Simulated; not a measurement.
# Hf, r2SCAN: a self-consistent calculation at fixed positions

Program: an electronic-structure code (development build), plane waves with its own PAW datasets. The system is an isolated atom, molecule or cluster in a periodic box.

## Input

Lengths are in Å, energies in eV and positions fractional. Keys for the starting density, mixing and convergence are left out.

```yaml
crystal:
  lattice:
    - [9.828496, 0.0, 0.0]
    - [0.0, 9.598914, 0.0]
    - [0.0, 0.0, 9.82153]
  atoms:
    - { symbol: Hf, position: [0.5, 0.5, 0.5], spin: 2.0 }
kpoints:
  mp_grid: { grid: [1, 1, 1], shift: [0.0, 0.0, 0.0] }
magnetization:
  spin_polarized: true
scf:
  occupations: { method: fermi_dirac, width: 0.03 }
hamiltonian:
  pseudopotentials: { kind: paw }
  xc: r2scan
basis:
  ecutwfc: 500
```

## Result

- Free energy: -15726.7191 eV per cell, -15726.7191 eV per atom (its zero depends on the PAW datasets)
- Energy extrapolated to zero smearing: -15726.7191 eV per cell
- Valence electrons: 26
- k-points at the start of the run: 1
- Spin: collinear
- Total spin moment of the cell: about 2.0 μB

Electrons near each atom are the smooth valence density's integral over a sphere (radii in Å: Hf 1.40). The spheres may overlap, only waves up to 11 Å⁻¹ are summed, and the values aren't ionic charges. The spin moments are the program's own, from other spheres that don't overlap.

| Atom | Electrons | Spin moment, μB |
|---|---|---|
| Hf 1 | 23.69 | 2.00 |

Long-wave Fourier components of the smooth valence density, as its integral over the cell times exp(-iG·r), in electrons:

| h k l | d, Å | Re | Im |
|---|---|---|---|
| 1 0 0 | 9.829 | -24.7 | 0.00 |
| 0 0 1 | 9.822 | -24.7 | 0.00 |
| 0 1 0 | 9.599 | -24.7 | 0.00 |
| 1 0 1 | 6.947 | 23.6 | 0.00 |
| 1 0 -1 | 6.947 | 23.6 | 0.00 |
| 1 1 0 | 6.867 | 23.6 | 0.00 |
| 1 -1 0 | 6.867 | 23.6 | 0.00 |
| 0 1 1 | 6.865 | 23.6 | 0.00 |
| 0 1 -1 | 6.865 | 23.6 | 0.00 |
| 1 1 1 | 5.628 | -22.6 | 0.00 |
| 1 1 -1 | 5.628 | -22.6 | 0.00 |
| 1 -1 1 | 5.628 | -22.6 | 0.00 |
| 1 -1 -1 | 5.628 | -22.6 | 0.00 |
| 2 0 0 | 4.914 | 21.8 | 0.00 |

This state isn't known to be the ground state.
